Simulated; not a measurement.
# NdMnGa3, PBE: a self-consistent calculation at fixed positions

Program: an electronic-structure code (development build), plane waves with its own PAW datasets. The cell is a known structure type with other elements put in, at an estimated volume. It was generated, and needn't be a real material.

## Input

Lengths are in Å, energies in eV and positions fractional. Keys for the starting density, mixing and convergence are left out.

```yaml
crystal:
  lattice:
    - [0.0, 4.19985544, 0.0]
    - [4.19985544, 0.0, 0.0]
    - [2.09992772, 2.09992772, -5.20030019]
  atoms:
    - { symbol: Nd, position: [0.5691, 0.5691, 0.8618], spin: 3.0 }
    - { symbol: Mn, position: [0.1845, 0.1845, 0.631], spin: -4.5 }
    - { symbol: Ga, position: [0.9572, 0.9572, 0.0856] }
    - { symbol: Ga, position: [0.8195, 0.3195, 0.361] }
    - { symbol: Ga, position: [0.3195, 0.8195, 0.361] }
kpoints:
  mp_grid: { grid: [5, 5, 4], shift: [0.0, 0.0, 0.0] }
magnetization:
  spin_polarized: true
scf:
  occupations: { method: fermi_dirac, width: 0.0119 }
hamiltonian:
  pseudopotentials: { kind: paw }
  xc: pbe
basis:
  ecutwfc: 420
```

## Result

- Free energy: -22580.2547 eV per cell, -4516.0509 eV per atom (its zero depends on the PAW datasets)
- Energy extrapolated to zero smearing: -22580.2534 eV per cell
- Valence electrons: 68
- k-points at the start of the run: 51 (the crystal's symmetry wasn't imposed)
- Spin: collinear
- Total spin moment of the cell: about -0.2 μB

Electrons near each atom are the smooth valence density's integral over a sphere (radii in Å: Nd 1.40, Mn 1.40, Ga 1.40). The spheres may overlap, only waves up to 11 Å⁻¹ are summed, and the values aren't ionic charges. The spin moments are the program's own, from other spheres that don't overlap.

| Atom | Electrons | Spin moment, μB |
|---|---|---|
| Nd 1 | 11.52 | 3.21 |
| Mn 2 | 14.57 | -3.04 |
| Ga 3 | 12.46 | -0.03 |
| Ga 4 | 12.27 | -0.01 |
| Ga 5 | 12.27 | -0.01 |

Long-wave Fourier components of the smooth valence density, as its integral over the cell times exp(-iG·r), in electrons:

| h k l | d, Å | Re | Im |
|---|---|---|---|
| 0 0 1 | 5.200 | -6.89 | -5.45 |
| 0 1 0 | 3.894 | 6.89 | -4.58 |
| 0 1 1 | 3.894 | 6.89 | 4.58 |
| 1 0 0 | 3.894 | 6.88 | -4.58 |
| 1 0 1 | 3.894 | 6.89 | 4.58 |
| 1 1 1 | 2.970 | 7.66 | 0.00 |
| 1 -1 0 | 2.970 | 7.66 | 0.00 |
| 0 1 2 | 2.674 | -4.63 | -14.7 |
| 0 1 -1 | 2.674 | -4.63 | 14.7 |
| 1 0 2 | 2.674 | -4.62 | -14.7 |
| 1 0 -1 | 2.674 | -4.63 | 14.7 |
| 0 0 2 | 2.600 | -0.51 | 5.03 |
| 1 1 0 | 2.579 | 14.9 | -19.3 |
| 1 1 2 | 2.579 | 14.9 | 19.3 |

This state isn't known to be the ground state. An open f shell has many self-consistent states, and a run often ends in a higher one.
